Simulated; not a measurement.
# P2I4, PBE: a self-consistent calculation at fixed positions

Program: an electronic-structure code (development build), plane waves with its own PAW datasets. The cell matches entry 2004493 of the Crystallography Open Database, at 1.028 times its volume per atom.

## Input

Lengths are in Å, energies in eV and positions fractional. Keys for the starting density, mixing and convergence are left out.

```yaml
crystal:
  lattice:
    - [4.502674, 0.0, 0.0]
    - [1.016518, 7.036759, 0.0]
    - [2.062399, 0.906288, 7.064122]
  atoms:
    - { symbol: P, position: [0.607, 0.1395, 0.9628] }
    - { symbol: P, position: [0.393, 0.8605, 0.0372] }
    - { symbol: I, position: [0.44239, 0.22834, 0.66245] }
    - { symbol: I, position: [0.55761, 0.77166, 0.33755] }
    - { symbol: I, position: [0.18239, 0.3085, 0.19424] }
    - { symbol: I, position: [0.81761, 0.6915, 0.80576] }
kpoints:
  mp_grid: { grid: [4, 3, 3], shift: [0.0, 0.5, 0.5] }
magnetization:
  spin_polarized: false
scf:
  occupations: { method: fermi_dirac }
  lower_state_search: "off"
hamiltonian:
  pseudopotentials: { kind: paw }
  xc: pbe
basis:
  ecutwfc: 420
```

## Result

- Free energy: -31563.2987 eV per cell, -5260.5498 eV per atom (its zero depends on the PAW datasets)
- Energy extrapolated to zero smearing: -31563.2986 eV per cell
- Valence electrons: 78
- k-points at the start of the run: 19
- Spin: not polarised

Electrons near each atom are the smooth valence density's integral over a sphere (radii in Å: P 1.39, I 1.40). The spheres may overlap, only waves up to 11 Å⁻¹ are summed, and the values aren't ionic charges.

| Atom | Electrons |
|---|---|
| P 1 | 4.44 |
| P 2 | 4.44 |
| I 3 | 15.06 |
| I 4 | 15.06 |
| I 5 | 15.07 |
| I 6 | 15.07 |

Long-wave Fourier components of the smooth valence density, as its integral over the cell times exp(-iG·r), in electrons:

| h k l | d, Å | Re | Im |
|---|---|---|---|
| 0 0 1 | 7.064 | 2.47 | 0.00 |
| 0 1 0 | 6.980 | -1.57 | 0.00 |
| 0 1 1 | 5.314 | -0.85 | 0.00 |
| 0 1 -1 | 4.676 | -1.67 | 0.00 |
| 1 0 0 | 4.302 | -17.9 | 0.00 |
| 1 0 1 | 4.193 | -3.08 | 0.00 |
| 1 1 1 | 3.912 | -23.2 | 0.00 |
| 1 1 0 | 3.844 | -35.6 | 0.00 |
| 0 0 2 | 3.532 | -23.9 | 0.00 |
| 1 -1 0 | 3.503 | 16.8 | 0.00 |
| 0 2 0 | 3.490 | -39.4 | 0.00 |
| 1 -1 1 | 3.343 | 31.9 | 0.00 |
| 0 1 2 | 3.327 | -24.1 | 0.00 |
| 1 0 -1 | 3.310 | 23.5 | 0.00 |

This state isn't known to be the ground state.
